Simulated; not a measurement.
# Zn2C2O6, RPBE: a self-consistent calculation at fixed positions

Program: an electronic-structure code (development build), plane waves with its own PAW datasets. The cell is disordered. It was generated, and needn't be a real material.

## Input

Lengths are in Å, energies in eV and positions fractional. Keys for the starting density, mixing and convergence are left out.

```yaml
crystal:
  lattice:
    - [4.723631, 0.484976, 0.884423]
    - [0.079217, 4.563658, -0.432706]
    - [0.548673, 0.481166, 4.754519]
  atoms:
    - { symbol: Zn, position: [0.139053, 0.205837, 0.137931] }
    - { symbol: Zn, position: [0.496823, 0.64254, 0.89709] }
    - { symbol: C, position: [0.635059, 0.49575, 0.342785] }
    - { symbol: C, position: [0.941139, 0.702966, 0.499477] }
    - { symbol: O, position: [0.89847, 0.788997, 0.100824] }
    - { symbol: O, position: [0.651692, 0.110917, 0.93341] }
    - { symbol: O, position: [0.319041, 0.295612, 0.632752] }
    - { symbol: O, position: [0.716189, 0.103966, 0.514028] }
    - { symbol: O, position: [0.149084, 0.925722, 0.723097] }
    - { symbol: O, position: [0.480114, 0.917973, 0.31704] }
kpoints:
  mp_grid: { grid: [4, 4, 4], shift: [0.5, 0.0, 0.0] }
magnetization:
  spin_polarized: false
scf:
  occupations: { method: fermi_dirac }
  lower_state_search: "off"
hamiltonian:
  pseudopotentials: { kind: paw }
  xc: rpbe
basis:
  ecutwfc: 420
```

## Result

- Free energy: -10537.6649 eV per cell, -1053.7665 eV per atom (its zero depends on the PAW datasets)
- Energy extrapolated to zero smearing: -10537.5627 eV per cell
- Valence electrons: 68
- k-points at the start of the run: 32
- Spin: not polarised

Electrons near each atom are the smooth valence density's integral over a sphere (radii in Å: Zn 1.40, C 1.06, O 0.95). The spheres may overlap, only waves up to 11 Å⁻¹ are summed, and the values aren't ionic charges.

| Atom | Electrons |
|---|---|
| Zn 1 | 10.84 |
| Zn 2 | 10.88 |
| C 3 | 3.11 |
| C 4 | 3.07 |
| O 5 | 5.35 |
| O 6 | 5.33 |
| O 7 | 5.34 |
| O 8 | 5.32 |
| O 9 | 5.31 |
| O 10 | 5.33 |

Long-wave Fourier components of the smooth valence density, as the integral over the cell of the density times exp(-iG·r), in electrons:

| h k l | d, Å | Re | Im |
|---|---|---|---|
| 0 0 1 | 4.583 | 7.01 | -0.28 |
| 1 0 0 | 4.580 | -6.94 | -1.65 |
| 0 1 0 | 4.561 | 9.63 | -0.59 |
| 1 0 1 | 3.881 | 2.01 | -8.17 |
| 1 1 0 | 3.410 | -1.62 | -2.75 |
| 0 1 -1 | 3.271 | 1.51 | 5.67 |
| 0 1 1 | 3.196 | -4.91 | 0.42 |
| 1 -1 0 | 3.079 | 11.2 | 4.17 |
| 1 1 1 | 3.058 | -3.14 | 3.79 |
| 1 -1 1 | 2.863 | 9.63 | 6.33 |
| 1 0 -1 | 2.838 | -2.48 | 4.65 |
| 1 1 -1 | 2.498 | 5.89 | -17.0 |
| 1 0 2 | 2.355 | -11.3 | -8.14 |
| 2 0 1 | 2.354 | 6.08 | -6.77 |

This state isn't known to be the ground state.
